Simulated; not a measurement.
# Rb3Na2Cr2F12, a composed functional +U: a self-consistent calculation at fixed positions

Program: an electronic-structure code (development build), plane waves with its own PAW datasets. The cell is a crystal's, with a point defect. It was generated, and needn't be a real material.

## Input

Lengths are in Å, energies in eV and positions fractional. Keys for the starting density, mixing and convergence are left out.

```yaml
crystal:
  lattice:
    - [-4.275728, 8.285833, 4.287152]
    - [4.159373, -0.00765, 4.186097]
    - [4.207257, 4.136448, -0.055534]
  atoms:
    - { symbol: Rb, position: [0.100751, 0.367122, 0.23903], spin: 0.0 }
    - { symbol: Rb, position: [0.384296, 0.13087, 0.735221], spin: 0.0 }
    - { symbol: Rb, position: [0.870392, 0.602915, 0.701664], spin: 0.0 }
    - { symbol: Na, position: [0.244794, 0.720503, 0.506425], spin: 0.0 }
    - { symbol: Na, position: [0.733743, 0.261406, 0.504651], spin: 0.0 }
    - { symbol: Cr, position: [0.014987, 0.987635, 0.049855], spin: 3.0 }
    - { symbol: Cr, position: [0.505372, 0.468684, 0.987736], spin: 3.0 }
    - { symbol: F, position: [0.386286, 0.596401, 0.249543], spin: 0.0 }
    - { symbol: F, position: [0.854897, 0.122476, 0.272845], spin: 0.0 }
    - { symbol: F, position: [0.103119, 0.875022, 0.262864], spin: 0.0 }
    - { symbol: F, position: [0.624675, 0.429044, 0.198947], spin: 0.0 }
    - { symbol: F, position: [0.104525, 0.853036, 0.72499], spin: 0.0 }
    - { symbol: F, position: [0.613398, 0.421404, 0.748953], spin: 0.0 }
    - { symbol: F, position: [0.377651, 0.625942, 0.753527], spin: 0.0 }
    - { symbol: F, position: [0.884602, 0.112338, 0.723744], spin: 0.0 }
    - { symbol: F, position: [0.110686, 0.379362, 0.754919], spin: 0.0 }
    - { symbol: F, position: [0.605345, 0.833377, 0.808706], spin: 0.0 }
    - { symbol: F, position: [0.385271, 0.122973, 0.237925], spin: 0.0 }
    - { symbol: F, position: [0.884493, 0.646132, 0.218681], spin: 0.0 }
kpoints:
  mp_grid: { grid: [2, 4, 4], shift: [0.5, 0.0, 0.0] }
magnetization:
  spin_polarized: true
scf:
  occupations: { method: fermi_dirac }
hamiltonian:
  pseudopotentials: { kind: paw }
  xc: { exchange: { pbe: 0.1, rpbe: 0.9 }, correlation: lda }
  hubbard:
    projectors: all-electron-ortho-atomic
    sites: [{ species: Cr, l: d, u_eff: 5.43 }]
basis:
  ecutwfc: 420
```

## Result

- Free energy: -29605.0313 eV per cell, -1558.1595 eV per atom (its zero depends on the PAW datasets)
- Energy extrapolated to zero smearing: -29604.9342 eV per cell
- Valence electrons: 157
- k-points at the start of the run: 16
- Spin: collinear
- Total spin moment of the cell: about 5.1 μB

Electrons near each atom are the smooth valence density's integral over a sphere (radii in Å: Rb 1.40, Na 1.40, Cr 1.40, F 0.96). The spheres may overlap, only waves up to 11 Å⁻¹ are summed, and the values aren't ionic charges. The spin moments are the program's own, from other spheres that don't overlap.

| Atom | Electrons | Spin moment, μB |
|---|---|---|
| Rb 1 | 7.51 | 0.00 |
| Rb 2 | 7.49 | 0.00 |
| Rb 3 | 7.52 | 0.00 |
| Na 4 | 8.76 | 0.00 |
| Na 5 | 8.58 | 0.00 |
| Cr 6 | 13.90 | 2.14 |
| Cr 7 | 14.16 | 1.99 |
| F 8 | 6.70 | -0.06 |
| F 9 | 6.69 | -0.07 |
| F 10 | 6.92 | 0.05 |
| F 11 | 6.72 | -0.07 |
| F 12 | 6.70 | -0.06 |
| F 13 | 6.82 | -0.03 |
| F 14 | 6.72 | -0.04 |
| F 15 | 6.65 | -0.16 |
| F 16 | 6.74 | -0.01 |
| F 17 | 6.69 | -0.10 |
| F 18 | 6.71 | -0.04 |
| F 19 | 6.72 | -0.03 |

Long-wave Fourier components of the smooth valence density, as its integral over the cell times exp(-iG·r), in electrons:

| h k l | d, Å | Re | Im |
|---|---|---|---|
| 1 0 0 | 9.777 | 5.32 | -3.49 |
| 0 1 0 | 5.066 | -11.1 | -1.70 |
| 0 1 1 | 5.036 | -6.47 | -3.20 |
| 1 0 1 | 5.022 | -8.39 | -8.41 |
| 2 0 0 | 4.888 | 18.5 | 2.34 |
| 0 0 1 | 4.884 | 7.48 | 3.98 |
| 1 -1 0 | 4.812 | 12.7 | -10.2 |
| 1 1 1 | 4.800 | 6.31 | -8.91 |
| 1 1 0 | 4.238 | 43.6 | 1.25 |
| 1 -1 -1 | 4.211 | 43.8 | 0.92 |
| 2 0 1 | 4.142 | 43.0 | -7.10 |
| 1 0 -1 | 3.919 | -3.39 | 8.91 |
| 2 1 1 | 3.826 | -0.79 | 2.38 |
| 2 -1 0 | 3.826 | 1.54 | 5.75 |

This state isn't known to be the ground state.
